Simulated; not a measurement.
# FeP, PBE +U: a self-consistent calculation at fixed positions

Program: an electronic-structure code (development build), plane waves with its own PAW datasets. The cell is a known structure type with other elements put in, at an estimated volume. It was generated, and needn't be a real material.

## Input

Lengths are in Å, energies in eV and positions fractional. Keys for the starting density, mixing and convergence are left out.

```yaml
crystal:
  lattice:
    - [0.0, 2.44869983, 2.44869983]
    - [2.44869983, 0.0, 2.44869983]
    - [2.44869983, 2.44869983, 0.0]
  atoms:
    - { symbol: Fe, position: [0.0, 0.0, 0.0], spin: 4.0 }
    - { symbol: P, position: [0.5, 0.5, 0.5] }
kpoints:
  mp_grid: { grid: [6, 6, 6], shift: [0.0, 0.0, 0.0] }
magnetization:
  spin_polarized: true
scf:
  occupations: { method: fermi_dirac, width: 0.0324 }
hamiltonian:
  pseudopotentials: { kind: paw }
  xc: pbe
  hubbard:
    sites: [{ species: Fe, l: d, u_eff: 3.06 }]
    projectors: all-electron-ortho-atomic
basis:
  ecutwfc: 420
```

## Result

- Free energy: -5234.2037 eV per cell, -2617.1019 eV per atom (its zero depends on the PAW datasets)
- Energy extrapolated to zero smearing: -5234.2032 eV per cell
- Valence electrons: 21
- k-points at the start of the run: 112 (the crystal's symmetry wasn't imposed)
- Spin: collinear
- Total spin moment of the cell: about 2.9 μB

Electrons near each atom are the smooth valence density's integral over a sphere (radii in Å: Fe 1.40, P 1.39). The spheres may overlap, only waves up to 11 Å⁻¹ are summed, and the values aren't ionic charges. The spin moments are the program's own, from other spheres that don't overlap.

| Atom | Electrons | Spin moment, μB |
|---|---|---|
| Fe 1 | 15.59 | 2.88 |
| P 2 | 4.72 | -0.12 |

Eigenvalues of the Hubbard occupation matrices (spin up; spin down):

- Fe 1 3d: 0.90 0.91 0.98 0.99 0.99; 0.09 0.09 0.24 0.44 0.95

Long-wave Fourier components of the smooth valence density, as its integral over the cell times exp(-iG·r), in electrons:

| h k l | d, Å | Re | Im |
|---|---|---|---|
| 0 0 1 | 2.828 | 9.44 | 0.00 |
| 0 1 0 | 2.828 | 9.44 | 0.00 |
| 1 0 0 | 2.828 | 9.44 | 0.00 |
| 1 1 1 | 2.828 | 9.44 | 0.00 |
| 0 1 1 | 2.449 | 11.1 | 0.00 |
| 1 0 1 | 2.449 | 10.9 | 0.00 |
| 1 1 0 | 2.449 | 10.9 | 0.00 |
| 0 1 -1 | 1.732 | 7.19 | 0.00 |
| 1 0 -1 | 1.732 | 7.21 | 0.00 |
| 1 1 2 | 1.732 | 7.21 | 0.00 |
| 1 2 1 | 1.732 | 7.21 | 0.00 |
| 1 -1 0 | 1.732 | 7.21 | 0.00 |
| 2 1 1 | 1.732 | 7.19 | 0.00 |
| 0 1 2 | 1.477 | 6.17 | 0.00 |

This state isn't known to be the ground state.
